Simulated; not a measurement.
# Si2Mn2, PBE: a self-consistent calculation at fixed positions

Program: an electronic-structure code (development build), plane waves with its own PAW datasets. The cell is a crystal's, with a point defect. It was generated, and needn't be a real material.

## Input

Lengths are in Å, energies in eV and positions fractional. Keys for the starting density, mixing and convergence are left out.

```yaml
crystal:
  lattice:
    - [-0.006123, 3.879924, 0.053689]
    - [3.865617, -0.006123, 0.021282]
    - [1.90139, 1.865363, -5.16684]
  atoms:
    - { symbol: Si, position: [0.384867, 0.432407, 0.223409] }
    - { symbol: Si, position: [0.567155, 0.591229, 0.744907] }
    - { symbol: Mn, position: [0.815123, 0.180913, 0.496688] }
    - { symbol: Mn, position: [0.193929, 0.73451, 0.48015] }
kpoints:
  mp_grid: { grid: [5, 5, 4], shift: [0.0, 0.0, 0.5] }
magnetization:
  spin_polarized: false
scf:
  occupations: { method: fermi_dirac }
  lower_state_search: "off"
hamiltonian:
  pseudopotentials: { kind: paw }
  xc: pbe
basis:
  ecutwfc: 420
```

## Result

- Free energy: -9066.8629 eV per cell, -2266.7157 eV per atom (its zero depends on the PAW datasets)
- Energy extrapolated to zero smearing: -9066.7754 eV per cell
- Valence electrons: 38
- k-points at the start of the run: 50
- Spin: not polarised

Electrons near each atom are the smooth valence density's integral over a sphere (radii in Å: Si 1.40, Mn 1.40). The spheres may overlap, only waves up to 11 Å⁻¹ are summed, and the values aren't ionic charges.

| Atom | Electrons |
|---|---|
| Si 1 | 3.57 |
| Si 2 | 3.50 |
| Mn 3 | 14.82 |
| Mn 4 | 14.93 |

Long-wave Fourier components of the smooth valence density, as its integral over the cell times exp(-iG·r), in electrons:

| h k l | d, Å | Re | Im |
|---|---|---|---|
| 0 0 1 | 5.203 | -25.8 | -1.87 |
| 1 0 0 | 3.668 | 5.94 | -0.69 |
| 0 1 0 | 3.637 | 0.90 | 1.27 |
| 0 1 1 | 3.611 | -4.17 | -0.93 |
| 1 0 1 | 3.602 | -11.5 | -0.89 |
| 1 -1 0 | 2.743 | -14.4 | 5.30 |
| 1 1 1 | 2.733 | -16.5 | -5.54 |
| 1 0 -1 | 2.622 | -5.37 | 0.70 |
| 0 0 2 | 2.601 | 17.3 | 2.48 |
| 0 1 -1 | 2.596 | -3.37 | -0.97 |
| 0 1 2 | 2.567 | 2.15 | 0.51 |
| 1 0 2 | 2.551 | 9.54 | 1.38 |
| 1 1 0 | 2.447 | 17.4 | 4.16 |
| 1 -1 -1 | 2.438 | 14.6 | -5.69 |

This state isn't known to be the ground state.
